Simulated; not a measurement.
# Sn2PbTe2Au2, a composed functional: a self-consistent calculation at fixed positions

Program: an electronic-structure code (development build), plane waves with its own PAW datasets. The cell is a known structure type with other elements put in, then strained and with its atoms displaced. It was generated, and needn't be a real material.

## Input

Lengths are in Å, energies in eV and positions fractional. Keys for the starting density, mixing and convergence are left out.

```yaml
crystal:
  lattice:
    - [2.087441, 3.540458, -0.022089]
    - [-2.042953, 3.514773, -0.022176]
    - [-0.014555, -2.432366, 12.784186]
  atoms:
    - { symbol: Sn, position: [0.540504, 0.591478, 0.746321] }
    - { symbol: Sn, position: [0.338252, 0.514389, 0.259357] }
    - { symbol: Pb, position: [0.013465, 0.917874, 0.01238] }
    - { symbol: Te, position: [0.777574, 0.929489, 0.607295] }
    - { symbol: Te, position: [0.108182, 0.135332, 0.395181] }
    - { symbol: Au, position: [0.273158, 0.32078, 0.854583] }
    - { symbol: Au, position: [0.769578, 0.706272, 0.144561] }
kpoints:
  mp_grid: { grid: [5, 5, 2], shift: [0.0, 0.5, 0.0] }
magnetization:
  spin_polarized: false
scf:
  occupations: { method: gaussian, width: 0.024 }
  lower_state_search: "off"
hamiltonian:
  pseudopotentials: { kind: paw }
  xc: { exchange: r2scan, correlation: pbesol }
basis:
  ecutwfc: 500
```

## Result

- Free energy: -64393.8914 eV per cell, -9199.1273 eV per atom (its zero depends on the PAW datasets)
- Energy extrapolated to zero smearing: -64393.8908 eV per cell
- Valence electrons: 112
- k-points at the start of the run: 26
- Spin: not polarised

Electrons near each atom are the smooth valence density's integral over a sphere (radii in Å: Sn 1.40, Pb 1.40, Te 1.40, Au 1.40). The spheres may overlap, only waves up to 11 Å⁻¹ are summed, and the values aren't ionic charges.

| Atom | Electrons |
|---|---|
| Sn 1 | 12.25 |
| Sn 2 | 12.36 |
| Pb 3 | 12.04 |
| Te 4 | 14.10 |
| Te 5 | 14.13 |
| Au 6 | 17.96 |
| Au 7 | 18.10 |

Long-wave Fourier components of the smooth valence density, as its integral over the cell times exp(-iG·r), in electrons:

| h k l | d, Å | Re | Im |
|---|---|---|---|
| 0 0 1 | 12.769 | 10.6 | -0.77 |
| 0 0 2 | 6.384 | -14.1 | -1.12 |
| 0 0 3 | 4.256 | -5.09 | -2.85 |
| 1 0 0 | 3.566 | 4.81 | -2.41 |
| 0 1 0 | 3.528 | -2.00 | 7.42 |
| 1 0 -1 | 3.527 | 0.92 | 8.36 |
| 1 1 -1 | 3.516 | 0.38 | 7.33 |
| 0 1 -1 | 3.490 | -18.4 | 6.47 |
| 1 1 0 | 3.461 | -6.93 | 9.13 |
| 1 0 1 | 3.350 | 0.90 | -14.1 |
| 1 1 -2 | 3.323 | -8.71 | -3.12 |
| 0 1 1 | 3.317 | -2.59 | 7.88 |
| 1 0 -2 | 3.254 | -17.5 | 3.99 |
| 0 1 -2 | 3.225 | -6.24 | 3.56 |

This state isn't known to be the ground state.
